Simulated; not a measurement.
# InTlSe2, r2SCAN: a self-consistent calculation at fixed positions

Program: an electronic-structure code (development build), plane waves with its own PAW datasets. The cell is a known structure type with other elements put in, at an estimated volume. It was generated, and needn't be a real material.

## Input

Lengths are in Å, energies in eV and positions fractional. Keys for the starting density, mixing and convergence are left out.

```yaml
crystal:
  lattice:
    - [0.0, -2.056427, 3.413897]
    - [0.984394, -1.805514, -3.413897]
    - [8.067693, 0.0, 0.0]
  atoms:
    - { symbol: In, position: [0.5, 0.0, 0.5] }
    - { symbol: Tl, position: [0.0, 0.0, 0.0] }
    - { symbol: Se, position: [0.77, 0.54, 0.69] }
    - { symbol: Se, position: [0.23, 0.46, 0.31] }
kpoints:
  mp_grid: { grid: [5, 5, 3], shift: [0.0, 0.0, 0.5] }
magnetization:
  spin_polarized: false
scf:
  occupations: { method: fermi_dirac }
  lower_state_search: "off"
hamiltonian:
  pseudopotentials: { kind: paw }
  xc: r2scan
basis:
  ecutwfc: 500
```

## Result

- Free energy: -28029.1931 eV per cell, -7007.2983 eV per atom (its zero depends on the PAW datasets)
- Energy extrapolated to zero smearing: -28029.1925 eV per cell
- Valence electrons: 58
- k-points at the start of the run: 24
- Spin: not polarised

Electrons near each atom are the smooth valence density's integral over a sphere (radii in Å: In 1.40, Tl 1.40, Se 1.40). The spheres may overlap, only waves up to 11 Å⁻¹ are summed, and the values aren't ionic charges.

| Atom | Electrons |
|---|---|
| In 1 | 11.40 |
| Tl 2 | 11.15 |
| Se 3 | 15.07 |
| Se 4 | 15.07 |

Long-wave Fourier components of the smooth valence density, as the integral over the cell of the density times exp(-iG·r), in electrons:

| h k l | d, Å | Re | Im |
|---|---|---|---|
| 0 0 1 | 7.733 | -11.2 | 0.00 |
| 0 0 2 | 3.866 | -0.72 | 0.00 |
| 0 1 1 | 3.414 | 2.49 | 0.00 |
| 1 0 0 | 3.414 | 2.49 | 0.00 |
| 1 -1 0 | 3.414 | 2.49 | 0.00 |
| 0 1 0 | 3.308 | -6.74 | 0.00 |
| 1 0 1 | 3.308 | -6.74 | 0.00 |
| 1 -1 -1 | 3.308 | -6.74 | 0.00 |
| 1 -1 1 | 2.966 | 33.3 | 0.00 |
| 0 1 2 | 2.966 | 33.3 | 0.00 |
| 1 0 -1 | 2.966 | 33.3 | 0.00 |
| 1 -1 -2 | 2.769 | 11.5 | 0.00 |
| 0 1 -1 | 2.769 | 11.5 | 0.00 |
| 1 0 2 | 2.769 | 11.5 | 0.00 |

This state isn't known to be the ground state.
